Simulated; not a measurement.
# Hg4Pd3Pt, PBE with spin-orbit coupling: a self-consistent calculation at fixed positions

Program: an electronic-structure code (development build), plane waves with its own PAW datasets. The cell is a crystal's, with a point defect. It was generated, and needn't be a real material.

## Input

Lengths are in Å, energies in eV and positions fractional. Keys for the starting density, mixing and convergence are left out.

```yaml
crystal:
  lattice:
    - [4.361801, 0.034657, 0.06609]
    - [0.092007, 4.170175, 3.463795]
    - [0.022693, -4.261596, 3.569148]
  atoms:
    - { symbol: Hg, position: [0.979963, 0.019813, 0.00892] }
    - { symbol: Hg, position: [0.952511, 0.43299, 0.502575] }
    - { symbol: Pd, position: [0.01484, 0.513842, 0.998118], spin: 1, spin_axis: [0.00408, -0.76664, 0.64207] }
    - { symbol: Pt, position: [0.035795, 0.025828, 0.51703] }
    - { symbol: Pd, position: [0.495354, 0.253633, 0.239573], spin: 1, spin_axis: [0.00408, -0.76664, 0.64207] }
    - { symbol: Pd, position: [0.460126, 0.822114, 0.838989], spin: 1, spin_axis: [0.00408, -0.76664, 0.64207] }
    - { symbol: Hg, position: [0.568033, 0.765072, 0.248117] }
    - { symbol: Hg, position: [0.486267, 0.248509, 0.746962] }
kpoints:
  mp_grid: { grid: [4, 4, 4], shift: [0.0, 0.0, 0.5] }
magnetization:
  noncollinear: true
  spin_orbit: true
scf:
  occupations: { method: fermi_dirac }
hamiltonian:
  pseudopotentials: { kind: paw_fr }
  xc: pbe
basis:
  ecutwfc: 420
```

## Result

- Free energy: -88895.0164 eV per cell, -11111.8770 eV per atom (its zero depends on the PAW datasets)
- Energy extrapolated to zero smearing: -88894.9733 eV per cell
- Valence electrons: 152
- k-points at the start of the run: 64
- Spin: spinor wavefunctions, with every site's spin moment under 0.01 μB

Electrons near each atom are the smooth valence density's integral over a sphere (radii in Å: Hg 1.40, Pd 1.40, Pt 1.40). The spheres may overlap, only waves up to 11 Å⁻¹ are summed, and the values aren't ionic charges.

| Atom | Electrons |
|---|---|
| Hg 1 | 19.02 |
| Hg 2 | 19.08 |
| Pd 3 | 17.42 |
| Pt 4 | 17.34 |
| Pd 5 | 17.51 |
| Pd 6 | 17.69 |
| Hg 7 | 18.91 |
| Hg 8 | 18.97 |

Long-wave Fourier components of the smooth valence density, as its integral over the cell times exp(-iG·r), in electrons:

| h k l | d, Å | Re | Im |
|---|---|---|---|
| 0 0 1 | 5.468 | 9.61 | -1.22 |
| 0 1 0 | 5.331 | 9.07 | -11.8 |
| 1 0 0 | 4.360 | 0.20 | 3.26 |
| 0 1 -1 | 4.214 | -0.95 | 9.73 |
| 0 1 1 | 3.514 | 9.81 | 17.0 |
| 1 1 0 | 3.434 | -8.82 | -9.34 |
| 1 0 1 | 3.432 | 3.71 | -0.48 |
| 1 0 -1 | 3.386 | -15.3 | -4.38 |
| 1 -1 0 | 3.319 | -3.12 | 0.66 |
| 1 1 -1 | 3.056 | 0.39 | 5.65 |
| 1 -1 1 | 3.005 | 3.29 | -3.36 |
| 1 1 1 | 2.780 | -2.06 | 11.1 |
| 0 0 2 | 2.734 | 5.00 | 4.08 |
| 1 -1 -1 | 2.695 | -6.44 | 15.1 |

This state isn't known to be the ground state.
